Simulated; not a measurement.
# Ag4Na2, a composed functional: a self-consistent calculation at fixed positions

Program: an electronic-structure code (development build), plane waves with its own PAW datasets. The cell is strained, with displaced atoms. It was generated, and needn't be a real material.

## Input

Lengths are in Å, energies in eV and positions fractional. Keys for the starting density, mixing and convergence are left out.

```yaml
crystal:
  lattice:
    - [-0.025565, 4.047858, 3.919917]
    - [3.878051, 0.022382, 3.87197]
    - [3.922701, 4.044561, -0.022267]
  atoms:
    - { symbol: Ag, position: [0.599855, 0.627845, 0.597406] }
    - { symbol: Ag, position: [0.11382, 0.717544, 0.591835] }
    - { symbol: Ag, position: [0.59229, 0.642325, 0.116844] }
    - { symbol: Ag, position: [0.591042, 0.155111, 0.626899] }
    - { symbol: Na, position: [0.029612, 0.966625, 0.02304] }
    - { symbol: Na, position: [0.196358, 0.257482, 0.167495] }
kpoints:
  mp_grid: { grid: [4, 4, 4], shift: [0.5, 0.0, 0.5] }
magnetization:
  spin_polarized: false
scf:
  occupations: { method: fermi_dirac, width: 0.0269 }
  lower_state_search: "off"
hamiltonian:
  pseudopotentials: { kind: paw }
  xc: { exchange: rpw86, correlation: pbe }
basis:
  ecutwfc: 420
```

## Result

- Free energy: -33536.8743 eV per cell, -5589.4790 eV per atom (its zero depends on the PAW datasets)
- Energy extrapolated to zero smearing: -33536.8718 eV per cell
- Valence electrons: 94
- k-points at the start of the run: 32
- Spin: not polarised

Electrons near each atom are the smooth valence density's integral over a sphere (radii in Å: Ag 1.40, Na 1.40). The spheres may overlap, only waves up to 11 Å⁻¹ are summed, and the values aren't ionic charges.

| Atom | Electrons |
|---|---|
| Ag 1 | 18.17 |
| Ag 2 | 18.16 |
| Ag 3 | 18.12 |
| Ag 4 | 18.16 |
| Na 5 | 8.33 |
| Na 6 | 8.38 |

Long-wave Fourier components of the smooth valence density, as its integral over the cell times exp(-iG·r), in electrons:

| h k l | d, Å | Re | Im |
|---|---|---|---|
| 1 0 0 | 4.592 | -17.3 | 7.48 |
| 0 0 1 | 4.587 | -14.1 | 10.7 |
| 1 1 1 | 4.551 | -25.1 | -12.8 |
| 0 1 0 | 4.517 | -7.98 | 19.9 |
| 1 0 1 | 4.035 | 2.06 | -7.90 |
| 0 1 1 | 3.913 | 1.49 | -1.97 |
| 1 1 0 | 3.906 | 10.7 | -3.60 |
| 2 1 1 | 2.816 | 9.40 | 8.08 |
| 1 1 2 | 2.816 | 9.34 | -4.54 |
| 1 -1 0 | 2.802 | 14.5 | -6.23 |
| 0 1 -1 | 2.797 | 8.05 | -7.94 |
| 1 0 -1 | 2.790 | 12.7 | 0.88 |
| 1 2 1 | 2.740 | 7.37 | -5.02 |
| 2 0 1 | 2.424 | 7.60 | 18.6 |

This state isn't known to be the ground state.
